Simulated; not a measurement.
# Pt5SrZn2Pr2, PBE: a self-consistent calculation at fixed positions

Program: an electronic-structure code (development build), plane waves with its own PAW datasets. The cell is a stack of two films. It was generated, and needn't be a real material.

## Input

Lengths are in Å, energies in eV and positions fractional. Keys for the starting density, mixing and convergence are left out.

```yaml
crystal:
  lattice:
    - [5.354643, -0.02365, -0.041698]
    - [-0.017945, 4.018858, 0.020849]
    - [-0.081328, 0.053592, 10.434808]
  atoms:
    - { symbol: Pt, position: [0.063803, 0.415202, 0.157911] }
    - { symbol: Pt, position: [0.566284, 0.496386, 0.192065] }
    - { symbol: Pt, position: [0.313582, 0.550205, 0.418007] }
    - { symbol: Pt, position: [0.840892, 0.974177, 0.095546] }
    - { symbol: Pt, position: [0.309279, 0.918447, 0.212288] }
    - { symbol: Sr, position: [0.803841, 0.003845, 0.425716] }
    - { symbol: Zn, position: [0.19177, 0.85147, 0.649465] }
    - { symbol: Zn, position: [0.67137, 0.886264, 0.872784] }
    - { symbol: Pr, position: [0.653509, 0.418281, 0.660201] }
    - { symbol: Pr, position: [0.198004, 0.340497, 0.88305] }
kpoints:
  mp_grid: { grid: [4, 5, 2], shift: [0.5, 0.0, 0.0] }
magnetization:
  spin_polarized: false
scf:
  occupations: { method: fermi_dirac }
  lower_state_search: "off"
hamiltonian:
  pseudopotentials: { kind: paw }
  xc: pbe
basis:
  ecutwfc: 420
```

## Result

- Free energy: -86664.1767 eV per cell, -8666.4177 eV per atom (its zero depends on the PAW datasets)
- Energy extrapolated to zero smearing: -86663.6209 eV per cell
- Valence electrons: 150
- k-points at the start of the run: 20
- Spin: not polarised

Electrons near each atom are the smooth valence density's integral over a sphere (radii in Å: Pt 1.40, Sr 1.40, Zn 1.40, Pr 1.40). The spheres may overlap, only waves up to 11 Å⁻¹ are summed, and the values aren't ionic charges.

| Atom | Electrons |
|---|---|
| Pt 1 | 17.59 |
| Pt 2 | 17.40 |
| Pt 3 | 16.88 |
| Pt 4 | 17.35 |
| Pt 5 | 17.56 |
| Sr 6 | 8.09 |
| Zn 7 | 11.14 |
| Zn 8 | 11.26 |
| Pr 9 | 10.50 |
| Pr 10 | 10.40 |

Long-wave Fourier components of the smooth valence density, as its integral over the cell times exp(-iG·r), in electrons:

| h k l | d, Å | Re | Im |
|---|---|---|---|
| 0 0 1 | 10.433 | 14.3 | -33.8 |
| 1 0 0 | 5.354 | -4.39 | -9.94 |
| 0 0 2 | 5.217 | -19.7 | -24.5 |
| 1 0 -1 | 4.794 | 18.6 | 12.9 |
| 1 0 1 | 4.734 | 1.58 | 14.5 |
| 0 1 0 | 4.019 | -4.55 | 9.39 |
| 1 0 -2 | 3.766 | 5.56 | 20.7 |
| 0 1 1 | 3.763 | 10.2 | 1.54 |
| 0 1 -1 | 3.737 | 10.1 | -14.9 |
| 1 0 2 | 3.708 | 15.1 | -2.87 |
| 0 0 3 | 3.478 | -30.2 | -1.59 |
| 1 -1 0 | 3.228 | 6.59 | 21.8 |
| 1 1 0 | 3.200 | 14.6 | 6.09 |
| 0 1 2 | 3.199 | 4.31 | -2.23 |

This state isn't known to be the ground state.
